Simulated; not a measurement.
# O4Hg2Cs4, PBE: a self-consistent calculation at fixed positions

Program: an electronic-structure code (development build), plane waves with its own PAW datasets. The cell is a slab in vacuum. It was generated, and needn't be a real material.

## Input

Lengths are in Å, energies in eV and positions fractional. Keys for the starting density, mixing and convergence are left out.

```yaml
crystal:
  lattice:
    - [4.146868, 0.0, 0.0]
    - [-2.473428, 7.259927, 0.0]
    - [0.0, 0.0, 22.93246255]
  atoms:
    - { symbol: O, position: [0.197092, 0.438487, 0.46304189] }
    - { symbol: O, position: [0.350699, 0.66534, 0.6456066] }
    - { symbol: O, position: [0.86109, 0.749036, 0.33164704] }
    - { symbol: O, position: [0.964396, 0.953717, 0.51680052] }
    - { symbol: Hg, position: [0.1313, 0.199778, 0.48706834] }
    - { symbol: Hg, position: [0.224172, 0.415232, 0.66835296] }
    - { symbol: Cs, position: [0.401008, 0.811981, 0.41932126] }
    - { symbol: Cs, position: [0.5576, 0.010983, 0.60896935] }
    - { symbol: Cs, position: [0.695174, 0.379237, 0.36768546] }
    - { symbol: Cs, position: [0.814122, 0.58123, 0.55038473] }
kpoints:
  mp_grid: { grid: [5, 3, 1], shift: [0.0, 0.0, 0.0] }
magnetization:
  spin_polarized: false
scf:
  occupations: { method: fermi_dirac }
hamiltonian:
  pseudopotentials: { kind: paw }
  xc: pbe
basis:
  ecutwfc: 420
efield:
  axis: 3
  dipole_correction: true
  amplitude: 0.01
```

## Result

- Free energy: -52575.1567 eV per cell, -5257.5157 eV per atom (its zero depends on the PAW datasets)
- Energy extrapolated to zero smearing: -52574.9844 eV per cell
- Valence electrons: 100
- k-points at the start of the run: 8
- Spin: not polarised

Electrons near each atom are the smooth valence density's integral over a sphere (radii in Å: O 0.95, Hg 1.40, Cs 1.40). The spheres may overlap, only waves up to 11 Å⁻¹ are summed, and the values aren't ionic charges.

| Atom | Electrons |
|---|---|
| O 1 | 5.68 |
| O 2 | 5.59 |
| O 3 | 5.33 |
| O 4 | 5.62 |
| Hg 5 | 19.18 |
| Hg 6 | 18.76 |
| Cs 7 | 6.71 |
| Cs 8 | 6.71 |
| Cs 9 | 6.70 |
| Cs 10 | 6.73 |

Long-wave Fourier components of the smooth valence density, as its integral over the cell times exp(-iG·r), in electrons:

| h k l | d, Å | Re | Im |
|---|---|---|---|
| 0 0 1 | 22.933 | -76.6 | 12.0 |
| 0 0 2 | 11.466 | 27.3 | -10.4 |
| 0 0 3 | 7.644 | 6.35 | -3.74 |
| 0 1 0 | 7.260 | -14.4 | -11.0 |
| 0 1 1 | 6.921 | 11.1 | 1.11 |
| 0 1 -1 | 6.921 | -0.95 | 20.2 |
| 0 1 2 | 6.134 | 9.94 | -3.01 |
| 0 1 -2 | 6.134 | 16.1 | -17.7 |
| 0 0 4 | 5.733 | -3.58 | 16.9 |
| 0 1 3 | 5.264 | -28.2 | 16.3 |
| 0 1 -3 | 5.264 | -14.0 | 7.14 |
| 0 0 5 | 4.587 | -20.1 | -17.6 |
| 0 1 4 | 4.499 | 26.0 | -27.6 |
| 0 1 -4 | 4.499 | -2.29 | -0.96 |

This state isn't known to be the ground state.
